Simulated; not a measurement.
# SnTl2As2S6, r2SCAN +U: a self-consistent calculation at fixed positions

Program: an electronic-structure code (development build), plane waves with its own PAW datasets. The cell is strained, with displaced atoms. It was generated, and needn't be a real material.

## Input

Lengths are in Å, energies in eV and positions fractional. Keys for the starting density, mixing and convergence are left out.

```yaml
crystal:
  lattice:
    - [7.03518, -0.054511, 0.084871]
    - [-3.564798, 5.521139, -0.091644]
    - [0.091021, -0.060938, 7.237099]
  atoms:
    - { symbol: Sn, position: [0.00573, 0.986977, 0.975145] }
    - { symbol: Tl, position: [0.377883, 0.685614, 0.424025] }
    - { symbol: Tl, position: [0.666235, 0.341926, 0.625648] }
    - { symbol: As, position: [0.295934, 0.646256, 0.94901] }
    - { symbol: As, position: [0.679299, 0.395277, 0.039875] }
    - { symbol: S, position: [0.200192, 0.331383, 0.781268] }
    - { symbol: S, position: [0.709427, 0.893814, 0.803162] }
    - { symbol: S, position: [0.121183, 0.814362, 0.761975] }
    - { symbol: S, position: [0.777726, 0.6813, 0.266321] }
    - { symbol: S, position: [0.295656, 0.120028, 0.203863] }
    - { symbol: S, position: [0.843533, 0.161032, 0.237208] }
kpoints:
  mp_grid: { grid: [3, 4, 3], shift: [0.5, 0.5, 0.0] }
magnetization:
  spin_polarized: false
scf:
  occupations: { method: fermi_dirac }
  lower_state_search: "off"
hamiltonian:
  pseudopotentials: { kind: paw }
  xc: r2scan
  hubbard:
    projectors: all-electron-ortho-atomic
    sites: [{ species: As, l: p, u_eff: 7.25 }]
basis:
  ecutwfc: 500
```

## Result

- Free energy: -44109.5578 eV per cell, -4009.9598 eV per atom (its zero depends on the PAW datasets)
- Energy extrapolated to zero smearing: -44109.5507 eV per cell
- Valence electrons: 106
- k-points at the start of the run: 18
- Spin: not polarised

Electrons near each atom are the smooth valence density's integral over a sphere (radii in Å: Sn 1.40, Tl 1.40, As 1.40, S 1.32). The spheres may overlap, only waves up to 11 Å⁻¹ are summed, and the values aren't ionic charges.

| Atom | Electrons |
|---|---|
| Sn 1 | 12.66 |
| Tl 2 | 11.13 |
| Tl 3 | 11.14 |
| As 4 | 13.87 |
| As 5 | 13.78 |
| S 6 | 5.53 |
| S 7 | 5.40 |
| S 8 | 5.40 |
| S 9 | 5.29 |
| S 10 | 5.25 |
| S 11 | 5.10 |

Eigenvalues of the Hubbard occupation matrices (for one spin):

- As 4 4p: 0.35 0.38 0.57
- As 5 4p: 0.38 0.45 0.57

Long-wave Fourier components of the smooth valence density, as the integral over the cell of the density times exp(-iG·r), in electrons:

| h k l | d, Å | Re | Im |
|---|---|---|---|
| 0 0 1 | 7.235 | 24.8 | 5.39 |
| 1 -1 0 | 5.967 | 0.23 | -2.33 |
| 1 0 0 | 5.880 | -4.77 | 1.64 |
| 0 1 0 | 5.493 | -9.15 | 4.23 |
| 1 -1 1 | 4.672 | 7.73 | -6.35 |
| 1 0 1 | 4.589 | 15.7 | 1.32 |
| 1 0 -1 | 4.538 | 7.20 | -4.59 |
| 1 -1 -1 | 4.537 | 8.75 | -2.32 |
| 0 1 -1 | 4.411 | 3.66 | 0.51 |
| 0 1 1 | 4.339 | 2.39 | -1.31 |
| 0 0 2 | 3.617 | 13.0 | 4.81 |
| 2 -1 0 | 3.516 | 37.4 | 1.78 |
| 1 -2 0 | 3.269 | 35.7 | 5.19 |
| 1 1 0 | 3.227 | 36.7 | -2.71 |

This state isn't known to be the ground state.
